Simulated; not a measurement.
# BaNi2As2, a composed functional: a self-consistent calculation at fixed positions

Program: an electronic-structure code (development build), plane waves with its own PAW datasets. The cell is a known structure type with other elements put in, at an estimated volume. It was generated, and needn't be a real material.

## Input

Lengths are in Å, energies in eV and positions fractional. Keys for the starting density, mixing and convergence are left out.

```yaml
crystal:
  lattice:
    - [-2.82522482, 2.80544779, 0.0]
    - [0.0, 2.80544779, 6.5218871]
    - [2.82522482, 2.80544779, 0.0]
  atoms:
    - { symbol: Ba, position: [0.0, 0.0, 0.0] }
    - { symbol: Ni, position: [0.75, 0.5, 0.25] }
    - { symbol: Ni, position: [0.25, 0.5, 0.75] }
    - { symbol: As, position: [0.64583, 0.70834, 0.64583] }
    - { symbol: As, position: [0.35417, 0.29166, 0.35417] }
kpoints:
  mp_grid: { grid: [5, 3, 5], shift: [0.0, 0.0, 0.0] }
magnetization:
  spin_polarized: false
scf:
  occupations: { method: fermi_dirac }
  lower_state_search: "off"
hamiltonian:
  pseudopotentials: { kind: paw }
  xc:
    exchange: { pbe: { weight: 1.0, kappa: 0.511, mu: 0.2516 } }
    correlation: { pbe: { weight: 1.0, beta: 0.0658 } }
basis:
  ecutwfc: 420
```

## Result

- Free energy: -27391.9313 eV per cell, -5478.3863 eV per atom (its zero depends on the PAW datasets)
- Energy extrapolated to zero smearing: -27391.8589 eV per cell
- Valence electrons: 76
- k-points at the start of the run: 24
- Spin: not polarised

Electrons near each atom are the smooth valence density's integral over a sphere (radii in Å: Ba 1.40, Ni 1.38, As 1.40). The spheres may overlap, only waves up to 11 Å⁻¹ are summed, and the values aren't ionic charges.

| Atom | Electrons |
|---|---|
| Ba 1 | 7.42 |
| Ni 2 | 17.66 |
| Ni 3 | 17.66 |
| As 4 | 14.19 |
| As 5 | 14.19 |

Long-wave Fourier components of the smooth valence density, as its integral over the cell times exp(-iG·r), in electrons:

| h k l | d, Å | Re | Im |
|---|---|---|---|
| 0 1 0 | 6.522 | -33.1 | 0.00 |
| 1 0 0 | 3.808 | -9.15 | 0.00 |
| 1 1 0 | 3.808 | -9.15 | 0.00 |
| 0 0 1 | 3.808 | -9.15 | 0.00 |
| 0 1 1 | 3.808 | -9.15 | 0.00 |
| 0 2 0 | 3.261 | 13.7 | 0.00 |
| 0 1 -1 | 2.936 | 21.5 | 0.00 |
| 0 2 1 | 2.936 | 21.5 | 0.00 |
| 1 2 0 | 2.936 | 21.5 | 0.00 |
| 1 -1 0 | 2.936 | 21.5 | 0.00 |
| 1 0 -1 | 2.825 | -4.04 | 0.00 |
| 1 1 1 | 2.805 | -4.09 | 0.00 |
| 1 1 -1 | 2.592 | 23.0 | 0.00 |
| 1 -1 -1 | 2.592 | 23.0 | 0.00 |

This state isn't known to be the ground state.
